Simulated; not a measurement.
# B2Ir3Er, r2SCAN +U: a self-consistent calculation at fixed positions

Program: an electronic-structure code (development build), plane waves with its own PAW datasets. The cell is a slab in vacuum. It was generated, and needn't be a real material.

## Input

Lengths are in Å, energies in eV and positions fractional. Keys for the starting density, mixing and convergence are left out.

```yaml
crystal:
  lattice:
    - [5.431393, 0.0, 0.0]
    - [-0.009613, -3.055321, 0.0]
    - [0.0, 0.0, 17.610665]
  atoms:
    - { symbol: B, position: [0.925716, 0.930261, 0.123859] }
    - { symbol: B, position: [0.405205, 0.993591, 0.04523] }
    - { symbol: Ir, position: [0.889579, 0.54365, 0.215326], spin: 1.0 }
    - { symbol: Ir, position: [0.676329, 0.525461, 0.088855], spin: 1.0 }
    - { symbol: Ir, position: [0.130122, 0.498372, 0.093335], spin: 1.0 }
    - { symbol: Er, position: [0.402412, 0.994703, 0.223787], spin: 3.0 }
kpoints:
  mp_grid: { grid: [4, 6, 1], shift: [0.5, 0.5, 0.0] }
magnetization:
  spin_polarized: true
scf:
  occupations: { method: fermi_dirac, width: 0.0872 }
hamiltonian:
  pseudopotentials: { kind: paw }
  xc: r2scan
  hubbard:
    projectors: all-electron-ortho-atomic
    sites:
      - { species: Er, l: f, u_eff: 2.74 }
      - { species: Ir, l: d, u_eff: 1.31 }
basis:
  ecutwfc: 500
```

## Result

- Free energy: -48252.0422 eV per cell, -8042.0070 eV per atom (its zero depends on the PAW datasets)
- Energy extrapolated to zero smearing: -48252.0027 eV per cell
- Valence electrons: 79
- k-points at the start of the run: 12
- Spin: collinear
- Total spin moment of the cell: about 3.6 μB

Electrons near each atom are the smooth valence density's integral over a sphere (radii in Å: B 1.15, Ir 1.40, Er 1.40). The spheres may overlap, only waves up to 11 Å⁻¹ are summed, and the values aren't ionic charges. The spin moments are the program's own, from other spheres that don't overlap.

| Atom | Electrons | Spin moment, μB |
|---|---|---|
| B 1 | 4.11 | 0.01 |
| B 2 | 2.57 | 0.00 |
| Ir 3 | 16.24 | 0.12 |
| Ir 4 | 16.47 | 0.02 |
| Ir 5 | 16.68 | 0.01 |
| Er 6 | 19.79 | 3.07 |

Long-wave Fourier components of the smooth valence density, as its integral over the cell times exp(-iG·r), in electrons:

| h k l | d, Å | Re | Im |
|---|---|---|---|
| 0 0 1 | 17.611 | 40.2 | -58.6 |
| 0 0 2 | 8.805 | -18.5 | -46.5 |
| 0 0 3 | 5.870 | -22.5 | -3.92 |
| 1 0 0 | 5.431 | -0.59 | 0.64 |
| 1 0 1 | 5.190 | 1.96 | 3.18 |
| 1 0 -1 | 5.190 | 2.46 | 0.50 |
| 1 0 2 | 4.623 | 6.21 | -1.24 |
| 1 0 -2 | 4.623 | 1.56 | 5.97 |
| 0 0 4 | 4.403 | 3.81 | -0.56 |
| 1 0 3 | 3.987 | 1.76 | -8.19 |
| 1 0 -3 | 3.987 | -6.47 | 6.48 |
| 0 0 5 | 3.522 | -0.99 | -22.7 |
| 1 0 4 | 3.420 | -7.35 | -5.57 |
| 1 0 -4 | 3.420 | -10.0 | -2.28 |

This state isn't known to be the ground state. An open f shell has many self-consistent states, and a run often ends in a higher one.
